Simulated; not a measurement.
# Mn2F8La2, revPBE: a self-consistent calculation at fixed positions

Program: an electronic-structure code (development build), plane waves with its own PAW datasets. The cell is a known structure type with other elements put in, at an estimated volume. It was generated, and needn't be a real material.

## Input

Lengths are in Å, energies in eV and positions fractional. Keys for the starting density, mixing and convergence are left out.

```yaml
crystal:
  lattice:
    - [0.0, 5.56424216, 0.0]
    - [5.56424216, 0.0, 0.0]
    - [2.78212108, 2.78212108, -6.01035243]
  atoms:
    - { symbol: Mn, position: [0.0, 0.0, 0.0] }
    - { symbol: Mn, position: [0.75, 0.25, 0.5] }
    - { symbol: F, position: [0.2449, 0.3291, 0.83] }
    - { symbol: F, position: [0.0791, 0.1751, 0.33] }
    - { symbol: F, position: [0.9251, 0.8409, 0.83] }
    - { symbol: F, position: [0.5909, 0.4949, 0.33] }
    - { symbol: F, position: [0.5051, 0.9209, 0.67] }
    - { symbol: F, position: [0.6709, 0.0749, 0.17] }
    - { symbol: F, position: [0.8249, 0.4091, 0.67] }
    - { symbol: F, position: [0.1591, 0.7551, 0.17] }
    - { symbol: La, position: [0.5, 0.5, 0.0] }
    - { symbol: La, position: [0.25, 0.75, 0.5] }
kpoints:
  mp_grid: { grid: [4, 4, 3], shift: [0.0, 0.0, 0.5] }
magnetization:
  spin_polarized: false
scf:
  occupations: { method: fermi_dirac }
  lower_state_search: "off"
hamiltonian:
  pseudopotentials: { kind: paw }
  xc: revpbe
basis:
  ecutwfc: 420
```

## Result

- Free energy: -26802.5918 eV per cell, -2233.5493 eV per atom (its zero depends on the PAW datasets)
- Energy extrapolated to zero smearing: -26802.2398 eV per cell
- Valence electrons: 108
- k-points at the start of the run: 26
- Spin: not polarised

Electrons near each atom are the smooth valence density's integral over a sphere (radii in Å: Mn 1.40, F 0.96, La 1.40). The spheres may overlap, only waves up to 11 Å⁻¹ are summed, and the values aren't ionic charges.

| Atom | Electrons |
|---|---|
| Mn 1 | 15.01 |
| Mn 2 | 15.01 |
| F 3 | 6.74 |
| F 4 | 6.74 |
| F 5 | 6.74 |
| F 6 | 6.74 |
| F 7 | 6.74 |
| F 8 | 6.74 |
| F 9 | 6.74 |
| F 10 | 6.74 |
| La 11 | 8.16 |
| La 12 | 8.16 |

Long-wave Fourier components of the smooth valence density, as its integral over the cell times exp(-iG·r), in electrons:

| h k l | d, Å | Re | Im |
|---|---|---|---|
| 0 1 0 | 5.050 | 8.77 | -8.77 |
| 0 1 1 | 5.050 | 8.77 | 8.77 |
| 1 0 0 | 5.050 | 8.77 | 8.77 |
| 1 0 1 | 5.050 | 8.77 | -8.77 |
| 1 1 0 | 3.292 | 31.9 | 0.00 |
| 1 1 2 | 3.292 | 31.9 | 0.00 |
| 1 -1 1 | 3.292 | 31.9 | 0.00 |
| 1 -1 -1 | 3.292 | 31.9 | 0.00 |
| 0 1 2 | 3.252 | 11.8 | -11.8 |
| 0 1 -1 | 3.252 | 11.8 | 11.8 |
| 1 0 2 | 3.252 | 11.8 | 11.8 |
| 1 0 -1 | 3.252 | 11.8 | -11.8 |
| 0 0 2 | 3.005 | 5.35 | 0.00 |
| 0 2 1 | 2.782 | -2.73 | 0.00 |

This state isn't known to be the ground state.
